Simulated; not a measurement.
# KAuF6, a composed functional: a self-consistent calculation at fixed positions

Program: an electronic-structure code (development build), plane waves with its own PAW datasets. The cell is strained, with displaced atoms. It was generated, and needn't be a real material.

## Input

Lengths are in Å, energies in eV and positions fractional. Keys for the starting density, mixing and convergence are left out.

```yaml
crystal:
  lattice:
    - [3.77399, 2.211356, 2.499753]
    - [-3.765215, 2.190917, 2.504403]
    - [-0.013313, -4.385938, 2.487581]
  atoms:
    - { symbol: K, position: [0.522892, 0.489427, 0.511078] }
    - { symbol: Au, position: [0.999026, 0.027468, 0.019081] }
    - { symbol: F, position: [0.29543, 0.297846, 0.96865] }
    - { symbol: F, position: [0.942866, 0.257105, 0.264479] }
    - { symbol: F, position: [0.300582, 0.96783, 0.264675] }
    - { symbol: F, position: [0.080013, 0.736894, 0.731539] }
    - { symbol: F, position: [0.695984, 0.741135, 0.055215] }
    - { symbol: F, position: [0.739611, 0.04655, 0.735493] }
kpoints:
  mp_grid: { grid: [2, 2, 2], shift: [0, 0, 0] }
magnetization:
  spin_polarized: false
scf:
  occupations: { method: fermi_dirac }
hamiltonian:
  pseudopotentials: { kind: paw }
  xc: { exchange: pbesol, correlation: pbesol, exx: { coeff: 0.326 } }
basis:
  ecutwfc: 420
```

## Result

The hybrid ran on the mesh above. Its free energy and density were then corrected to a 4×4×4 mesh, by adding the change that a PBEsol run showed between the two meshes.

- Free energy: -19397.0766 eV per cell, -2424.6346 eV per atom (its zero depends on the PAW datasets)
- Valence electrons: 70
- k-points at the start of the run: 8
- Spin: not polarised

Electrons near each atom are the smooth valence density's integral over a sphere (radii in Å: K 1.40, Au 1.40, F 0.96). The spheres may overlap, only waves up to 11 Å⁻¹ are summed, and the values aren't ionic charges.

| Atom | Electrons |
|---|---|
| K 1 | 7.79 |
| Au 2 | 19.26 |
| F 3 | 6.67 |
| F 4 | 6.99 |
| F 5 | 6.72 |
| F 6 | 6.68 |
| F 7 | 6.65 |
| F 8 | 6.78 |

Long-wave Fourier components of the smooth valence density, as the integral over the cell of the density times exp(-iG·r), in electrons:

| h k l | d, Å | Re | Im |
|---|---|---|---|
| 1 0 0 | 4.938 | 13.5 | 0.36 |
| 0 0 1 | 4.936 | 18.0 | -2.18 |
| 0 1 0 | 4.930 | 17.4 | -3.20 |
| 1 0 -1 | 3.804 | 18.4 | -0.51 |
| 0 1 -1 | 3.786 | 22.1 | 0.64 |
| 1 -1 0 | 3.770 | 19.9 | 3.69 |
| 1 1 0 | 3.262 | 12.0 | -1.74 |
| 0 1 1 | 3.251 | 8.48 | -4.12 |
| 1 0 1 | 3.244 | 9.56 | -1.26 |
| 1 1 -1 | 3.020 | 18.7 | -2.82 |
| 1 -1 -1 | 3.003 | 16.7 | 6.44 |
| 1 -1 1 | 2.989 | 17.7 | 2.84 |
| 1 1 1 | 2.497 | -23.4 | 1.58 |
| 2 0 0 | 2.469 | 2.96 | -0.10 |

This state isn't known to be the ground state.
